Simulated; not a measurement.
# Tl2Mg2Ba, PBE: a self-consistent calculation at fixed positions

Program: an electronic-structure code (development build), plane waves with its own PAW datasets. The cell is a known structure type with other elements put in, then strained and with its atoms displaced. It was generated, and needn't be a real material.

## Input

Lengths are in Å, energies in eV and positions fractional. Keys for the starting density, mixing and convergence are left out.

```yaml
crystal:
  lattice:
    - [2.394716, 4.224407, 0.022397]
    - [-2.462421, 4.263497, 0.004079]
    - [0.030983, 0.025854, 8.298556]
  atoms:
    - { symbol: Tl, position: [0.343599, 0.334879, 0.304129] }
    - { symbol: Tl, position: [0.664605, 0.641077, 0.763246] }
    - { symbol: Mg, position: [0.381844, 0.268092, 0.622528] }
    - { symbol: Mg, position: [0.676103, 0.642927, 0.388101] }
    - { symbol: Ba, position: [0.00201, 0.005863, 0.010745] }
kpoints:
  mp_grid: { grid: [4, 4, 2], shift: [0.0, 0.5, 0.5] }
magnetization:
  spin_polarized: false
scf:
  occupations: { method: fermi_dirac }
  lower_state_search: "off"
hamiltonian:
  pseudopotentials: { kind: paw }
  xc: pbe
basis:
  ecutwfc: 420
```

## Result

- Free energy: -32685.6437 eV per cell, -6537.1287 eV per atom (its zero depends on the PAW datasets)
- Energy extrapolated to zero smearing: -32685.5705 eV per cell
- Valence electrons: 56
- k-points at the start of the run: 16
- Spin: not polarised

Electrons near each atom are the smooth valence density's integral over a sphere (radii in Å: Tl 1.40, Mg 1.40, Ba 1.40). The spheres may overlap, only waves up to 11 Å⁻¹ are summed, and the values aren't ionic charges.

| Atom | Electrons |
|---|---|
| Tl 1 | 11.41 |
| Tl 2 | 11.35 |
| Mg 3 | 8.89 |
| Mg 4 | 8.86 |
| Ba 5 | 7.35 |

Long-wave Fourier components of the smooth valence density, as its integral over the cell times exp(-iG·r), in electrons:

| h k l | d, Å | Re | Im |
|---|---|---|---|
| 0 0 1 | 8.298 | -8.49 | 0.53 |
| 0 1 0 | 4.245 | -11.0 | -2.73 |
| 1 1 0 | 4.244 | -9.84 | -1.41 |
| 1 0 0 | 4.186 | -13.9 | 1.93 |
| 0 0 2 | 4.149 | -9.19 | 6.45 |
| 1 1 1 | 3.788 | 17.8 | -3.43 |
| 0 1 -1 | 3.784 | 14.3 | 2.81 |
| 0 1 1 | 3.774 | 5.80 | 4.65 |
| 1 1 -1 | 3.768 | 5.21 | -1.80 |
| 1 0 1 | 3.752 | 6.84 | -0.54 |
| 1 0 -1 | 3.723 | 18.3 | 3.32 |
| 1 1 2 | 2.976 | 16.5 | -0.97 |
| 0 1 -2 | 2.972 | 19.1 | 6.81 |
| 0 1 2 | 2.962 | -0.06 | -6.94 |

This state isn't known to be the ground state.
